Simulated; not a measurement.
# PdI4Tl2, PBE: a self-consistent calculation at fixed positions

Program: an electronic-structure code (development build), plane waves with its own PAW datasets. The cell is disordered. It was generated, and needn't be a real material.

## Input

Lengths are in Å, energies in eV and positions fractional. Keys for the starting density, mixing and convergence are left out.

```yaml
crystal:
  lattice:
    - [7.649875, 1.117819, 1.069505]
    - [-0.046598, 6.89918, 0.87382]
    - [-0.815387, 1.243856, 6.414962]
  atoms:
    - { symbol: Pd, position: [0.647183, 0.588491, 0.320051] }
    - { symbol: I, position: [0.458848, 0.077938, 0.952127] }
    - { symbol: I, position: [0.442807, 0.621174, 0.815938] }
    - { symbol: I, position: [0.129359, 0.734826, 0.379697] }
    - { symbol: I, position: [0.738887, 0.02688, 0.511353] }
    - { symbol: Tl, position: [0.267696, 0.201927, 0.417653] }
    - { symbol: Tl, position: [0.980845, 0.493973, 0.934988] }
kpoints:
  mp_grid: { grid: [3, 3, 3], shift: [0.5, 0.0, 0.0] }
magnetization:
  spin_polarized: false
scf:
  occupations: { method: fermi_dirac }
  lower_state_search: "off"
hamiltonian:
  pseudopotentials: { kind: paw }
  xc: pbe
basis:
  ecutwfc: 420
```

## Result

- Free energy: -59911.8236 eV per cell, -8558.8319 eV per atom (its zero depends on the PAW datasets)
- Energy extrapolated to zero smearing: -59911.6919 eV per cell
- Valence electrons: 112
- k-points at the start of the run: 14
- Spin: not polarised

Electrons near each atom are the smooth valence density's integral over a sphere (radii in Å: Pd 1.40, I 1.40, Tl 1.40). The spheres may overlap, only waves up to 11 Å⁻¹ are summed, and the values aren't ionic charges.

| Atom | Electrons |
|---|---|
| Pd 1 | 16.79 |
| I 2 | 14.95 |
| I 3 | 14.94 |
| I 4 | 15.00 |
| I 5 | 14.97 |
| Tl 6 | 11.08 |
| Tl 7 | 11.06 |

Long-wave Fourier components of the smooth valence density, as its integral over the cell times exp(-iG·r), in electrons:

| h k l | d, Å | Re | Im |
|---|---|---|---|
| 1 0 0 | 7.713 | -20.0 | -1.90 |
| 0 1 0 | 6.538 | -5.67 | 13.4 |
| 0 0 1 | 6.259 | -11.9 | -6.85 |
| 0 1 1 | 5.436 | -6.00 | -3.09 |
| 1 1 0 | 5.397 | -8.75 | 3.63 |
| 1 0 -1 | 4.881 | -13.2 | 2.33 |
| 1 0 1 | 4.839 | -6.71 | -16.7 |
| 1 1 1 | 4.706 | -20.1 | -12.3 |
| 1 -1 0 | 4.659 | -4.70 | -2.28 |
| 1 -1 -1 | 4.220 | 2.92 | 4.95 |
| 0 1 -1 | 3.953 | -14.8 | -7.82 |
| 2 0 0 | 3.856 | 3.01 | -9.13 |
| 1 1 -1 | 3.662 | -10.6 | -12.6 |
| 2 1 0 | 3.560 | 1.33 | 16.3 |

This state isn't known to be the ground state.
